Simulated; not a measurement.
# Ag2Ba2Sb2, a composed functional: a self-consistent calculation at fixed positions

Program: an electronic-structure code (development build), plane waves with its own PAW datasets. The cell is a known structure type with other elements put in, at an estimated volume. It was generated, and needn't be a real material.

## Input

Lengths are in Å, energies in eV and positions fractional. Keys for the starting density, mixing and convergence are left out.

```yaml
crystal:
  lattice:
    - [4.774559, 0.0, 0.0]
    - [-2.38728, 4.134893, 0.0]
    - [0.0, 0.0, 9.353951]
  atoms:
    - { symbol: Ag, position: [0.0, 0.0, 0.0] }
    - { symbol: Ag, position: [0.0, 0.0, 0.5] }
    - { symbol: Ba, position: [0.3333, 0.6667, 0.25] }
    - { symbol: Ba, position: [0.6666, 0.3333, 0.75] }
    - { symbol: Sb, position: [0.3333, 0.6667, 0.75] }
    - { symbol: Sb, position: [0.6666, 0.3333, 0.25] }
kpoints:
  mp_grid: { grid: [3, 3, 1], shift: [0, 0, 0] }
magnetization:
  spin_polarized: false
scf:
  occupations: { method: fermi_dirac }
hamiltonian:
  pseudopotentials: { kind: paw }
  xc:
    exchange: hjs_pbesol
    correlation: pbesol
    exx: { coeff: 0.314, omega: 0.161 }
basis:
  ecutwfc: 420
```

## Result

The hybrid ran on the mesh above. Its free energy and density were then corrected to a 4×4×2 mesh, by adding the change that a PBEsol run showed between the two meshes.

- Free energy: -39770.2345 eV per cell, -6628.3724 eV per atom (its zero depends on the PAW datasets)
- Valence electrons: 88
- k-points at the start of the run: 4
- Spin: not polarised

Electrons near each atom are the smooth valence density's integral over a sphere (radii in Å: Ag 1.40, Ba 1.40, Sb 1.40). The spheres may overlap, only waves up to 11 Å⁻¹ are summed, and the values aren't ionic charges.

| Atom | Electrons |
|---|---|
| Ag 1 | 17.90 |
| Ag 2 | 17.90 |
| Ba 3 | 7.65 |
| Ba 4 | 7.65 |
| Sb 5 | 13.36 |
| Sb 6 | 13.36 |

Long-wave Fourier components of the smooth valence density, as its integral over the cell times exp(-iG·r), in electrons:

| h k l | d, Å | Re | Im |
|---|---|---|---|
| 0 0 2 | 4.677 | -4.31 | 0.00 |
| 0 1 0 | 4.135 | 13.9 | 0.00 |
| 1 0 0 | 4.135 | 13.9 | -0.01 |
| 1 -1 0 | 4.135 | 13.9 | -0.01 |
| 0 1 1 | 3.782 | -9.91 | 0.00 |
| 0 1 -1 | 3.782 | 9.91 | 0.00 |
| 1 0 1 | 3.782 | 9.90 | 0.00 |
| 1 0 -1 | 3.782 | -9.90 | 0.00 |
| 1 -1 1 | 3.782 | -9.90 | 0.00 |
| 1 -1 -1 | 3.782 | 9.90 | 0.00 |
| 0 1 2 | 3.098 | 38.6 | 0.00 |
| 0 1 -2 | 3.098 | 38.6 | 0.00 |
| 1 0 2 | 3.098 | 38.6 | 0.00 |
| 1 0 -2 | 3.098 | 38.6 | 0.00 |

This state isn't known to be the ground state.
